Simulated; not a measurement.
# NiSnF6, PBE +U: a self-consistent calculation at fixed positions

Program: an electronic-structure code (development build), plane waves with its own PAW datasets. The cell is strained, with displaced atoms. It was generated, and needn't be a real material.

## Input

Lengths are in Å, energies in eV and positions fractional. Keys for the starting density, mixing and convergence are left out.

```yaml
crystal:
  lattice:
    - [2.614782, 4.502018, -0.002231]
    - [-2.571698, 4.477143, -0.001058]
    - [-2.587103, 1.482395, 4.65091]
  atoms:
    - { symbol: Ni, position: [0.498192, 0.020708, 0.492354] }
    - { symbol: Sn, position: [0.964727, 0.026675, 0.986314] }
    - { symbol: F, position: [0.406005, 0.576439, 0.20209] }
    - { symbol: F, position: [0.012476, 0.173016, 0.261419] }
    - { symbol: F, position: [0.793341, 0.800343, 0.228344] }
    - { symbol: F, position: [0.587326, 0.424676, 0.781791] }
    - { symbol: F, position: [0.994452, 0.77898, 0.763844] }
    - { symbol: F, position: [0.178579, 0.23057, 0.72841] }
kpoints:
  mp_grid: { grid: [4, 5, 4], shift: [0.0, 0.0, 0.5] }
magnetization:
  spin_polarized: true
scf:
  occupations: { method: fermi_dirac }
hamiltonian:
  pseudopotentials: { kind: paw }
  xc: pbe
  hubbard:
    projectors: all-electron-ortho-atomic
    sites: [{ species: Ni, l: d, u_eff: 2.1 }]
basis:
  ecutwfc: 420
```

## Result

- Free energy: -16711.7172 eV per cell, -2088.9647 eV per atom (its zero depends on the PAW datasets)
- Energy extrapolated to zero smearing: -16711.7171 eV per cell
- Valence electrons: 74
- k-points at the start of the run: 40
- Spin: collinear
- Total spin moment of the cell: about 2.0 μB

Electrons near each atom are the smooth valence density's integral over a sphere (radii in Å: Ni 1.38, Sn 1.40, F 0.96). The spheres may overlap, only waves up to 11 Å⁻¹ are summed, and the values aren't ionic charges. The spin moments are the program's own, from other spheres that don't overlap.

| Atom | Electrons | Spin moment, μB |
|---|---|---|
| Ni 1 | 16.43 | 1.75 |
| Sn 2 | 13.16 | 0.00 |
| F 3 | 6.67 | 0.04 |
| F 4 | 6.67 | 0.03 |
| F 5 | 6.74 | 0.03 |
| F 6 | 6.81 | 0.02 |
| F 7 | 6.65 | 0.04 |
| F 8 | 6.68 | 0.04 |

Eigenvalues of the Hubbard occupation matrices (spin up; spin down):

- Ni 1 3d: 1.00 1.00 1.00 1.00 1.00; 0.10 0.12 1.00 1.00 1.00

Long-wave Fourier components of the smooth valence density, as the integral over the cell of the density times exp(-iG·r), in electrons:

| h k l | d, Å | Re | Im |
|---|---|---|---|
| 0 0 1 | 4.651 | -1.69 | 0.28 |
| 1 0 0 | 4.290 | 1.16 | 1.90 |
| 1 1 0 | 4.275 | 0.46 | 3.08 |
| 0 1 1 | 4.259 | -1.78 | 0.22 |
| 1 0 -1 | 3.789 | 17.0 | 1.20 |
| 1 1 1 | 3.774 | 22.7 | 0.79 |
| 0 1 0 | 3.765 | 19.3 | -3.06 |
| 1 0 1 | 2.758 | 21.3 | 4.71 |
| 1 1 -1 | 2.755 | 25.9 | 0.47 |
| 0 1 2 | 2.751 | 24.8 | 0.25 |
| 2 1 0 | 2.603 | 5.40 | -0.12 |
| 1 -1 -1 | 2.593 | 4.17 | 4.40 |
| 1 2 1 | 2.582 | 7.98 | -3.98 |
| 1 0 -2 | 2.374 | -8.49 | -0.07 |

This state isn't known to be the ground state.
